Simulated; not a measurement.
# Ga2H2Sr, PBE0 with spin-orbit coupling: a self-consistent calculation at fixed positions

Program: an electronic-structure code (development build), plane waves with its own PAW datasets. The cell is strained, with displaced atoms. It was generated, and needn't be a real material.

## Input

Lengths are in Å, energies in eV and positions fractional. Keys for the starting density, mixing and convergence are left out.

```yaml
crystal:
  lattice:
    - [2.150904, 3.887145, -0.111646]
    - [-2.205287, 3.918542, 0.035885]
    - [-0.1578, -0.046786, 4.439272]
  atoms:
    - { symbol: Ga, position: [0.327248, 0.311438, 0.480716] }
    - { symbol: Ga, position: [0.685723, 0.672952, 0.530514] }
    - { symbol: H, position: [0.315322, 0.350976, 0.099556] }
    - { symbol: H, position: [0.669373, 0.642091, 0.901901] }
    - { symbol: Sr, position: [0.014127, 0.022254, 0.003725] }
kpoints:
  mp_grid: { grid: [3, 3, 2], shift: [0, 0, 0] }
magnetization:
  noncollinear: true
  spin_orbit: true
scf:
  occupations: { method: fermi_dirac, width: 0.0883 }
hamiltonian:
  pseudopotentials: { kind: paw_fr }
  xc: pbe0
basis:
  ecutwfc: 420
```

## Result

The hybrid ran on the mesh above. Its free energy and density were then corrected to a 5×5×4 mesh, by adding the change that a PBE run showed between the two meshes.

- Free energy: -11145.2212 eV per cell, -2229.0442 eV per atom (its zero depends on the PAW datasets)
- Valence electrons: 38
- k-points at the start of the run: 10
- Spin: spinor wavefunctions, with every site's spin moment under 0.01 μB

Electrons near each atom are the smooth valence density's integral over a sphere (radii in Å: Ga 1.40, H 0.66, Sr 1.40). The spheres may overlap, only waves up to 11 Å⁻¹ are summed, and the values aren't ionic charges.

| Atom | Electrons |
|---|---|
| Ga 1 | 12.26 |
| Ga 2 | 12.28 |
| H 3 | 0.67 |
| H 4 | 0.68 |
| Sr 5 | 8.02 |

Long-wave Fourier components of the smooth valence density, as its integral over the cell times exp(-iG·r), in electrons:

| h k l | d, Å | Re | Im |
|---|---|---|---|
| 0 0 1 | 4.431 | -13.4 | 0.59 |
| 1 1 0 | 3.902 | -8.04 | -1.55 |
| 0 1 0 | 3.823 | -3.83 | -1.28 |
| 1 0 0 | 3.774 | -3.70 | -0.20 |
| 1 0 -1 | 2.978 | 15.1 | -0.34 |
| 0 1 1 | 2.970 | 8.08 | -0.70 |
| 1 1 -1 | 2.959 | 12.4 | -0.63 |
| 1 1 1 | 2.898 | 17.9 | -1.44 |
| 0 1 -1 | 2.824 | 13.9 | 0.34 |
| 1 0 1 | 2.778 | 7.86 | -0.89 |
| 1 2 0 | 2.247 | 18.4 | -0.12 |
| 2 1 0 | 2.217 | 18.3 | -1.24 |
| 0 0 2 | 2.215 | 17.6 | -1.15 |
| 1 -1 0 | 2.174 | 18.4 | -1.15 |

This state isn't known to be the ground state.
